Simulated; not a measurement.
# Y2Tl4, r2SCAN: a self-consistent calculation at fixed positions

Program: an electronic-structure code (development build), plane waves with its own PAW datasets. The cell is a known structure type with other elements put in, then strained and with its atoms displaced. It was generated, and needn't be a real material.

## Input

Lengths are in Å, energies in eV and positions fractional. Keys for the starting density, mixing and convergence are left out.

```yaml
crystal:
  lattice:
    - [0.07453, 4.383487, 4.47498]
    - [4.55066, 0.06631, 4.4832]
    - [4.53413, 4.375177, 0.08284]
  atoms:
    - { symbol: "Y", position: [0.004923, 0.99661, 0.987413] }
    - { symbol: "Y", position: [0.221281, 0.2532, 0.246453] }
    - { symbol: Tl, position: [0.623136, 0.630446, 0.632398] }
    - { symbol: Tl, position: [0.097239, 0.65268, 0.626326] }
    - { symbol: Tl, position: [0.649358, 0.614607, 0.141926] }
    - { symbol: Tl, position: [0.60443, 0.132029, 0.623884] }
kpoints:
  mp_grid: { grid: [4, 4, 4], shift: [0.0, 0.5, 0.5] }
magnetization:
  spin_polarized: false
scf:
  occupations: { method: fermi_dirac }
  lower_state_search: "off"
hamiltonian:
  pseudopotentials: { kind: paw }
  xc: r2scan
basis:
  ecutwfc: 500
```

## Result

- Free energy: -53554.3769 eV per cell, -8925.7295 eV per atom (its zero depends on the PAW datasets)
- Energy extrapolated to zero smearing: -53554.3116 eV per cell
- Valence electrons: 74
- k-points at the start of the run: 32
- Spin: not polarised

Electrons near each atom are the smooth valence density's integral over a sphere (radii in Å: Y 1.40, Tl 1.40). The spheres may overlap, only waves up to 11 Å⁻¹ are summed, and the values aren't ionic charges.

| Atom | Electrons |
|---|---|
| Y 1 | 8.68 |
| Y 2 | 8.68 |
| Tl 3 | 11.35 |
| Tl 4 | 11.36 |
| Tl 5 | 11.37 |
| Tl 6 | 11.36 |

Long-wave Fourier components of the smooth valence density, as its integral over the cell times exp(-iG·r), in electrons:

| h k l | d, Å | Re | Im |
|---|---|---|---|
| 1 1 1 | 5.199 | -8.13 | -5.61 |
| 0 1 0 | 5.095 | -5.79 | 7.21 |
| 1 0 0 | 5.086 | -3.63 | 7.61 |
| 0 0 1 | 5.072 | -6.74 | 6.70 |
| 0 1 1 | 4.504 | -1.80 | 0.92 |
| 1 1 0 | 4.436 | -1.76 | -1.28 |
| 1 0 1 | 4.345 | 1.96 | -1.50 |
| 1 2 1 | 3.193 | 10.6 | -0.47 |
| 1 1 2 | 3.148 | 10.8 | 5.55 |
| 2 1 1 | 3.131 | 9.75 | 0.48 |
| 1 0 -1 | 3.129 | 10.6 | 0.61 |
| 1 -1 0 | 3.107 | 10.8 | -4.16 |
| 0 1 -1 | 3.079 | 10.4 | -2.47 |
| 1 2 2 | 2.733 | 13.5 | -13.1 |

This state isn't known to be the ground state.
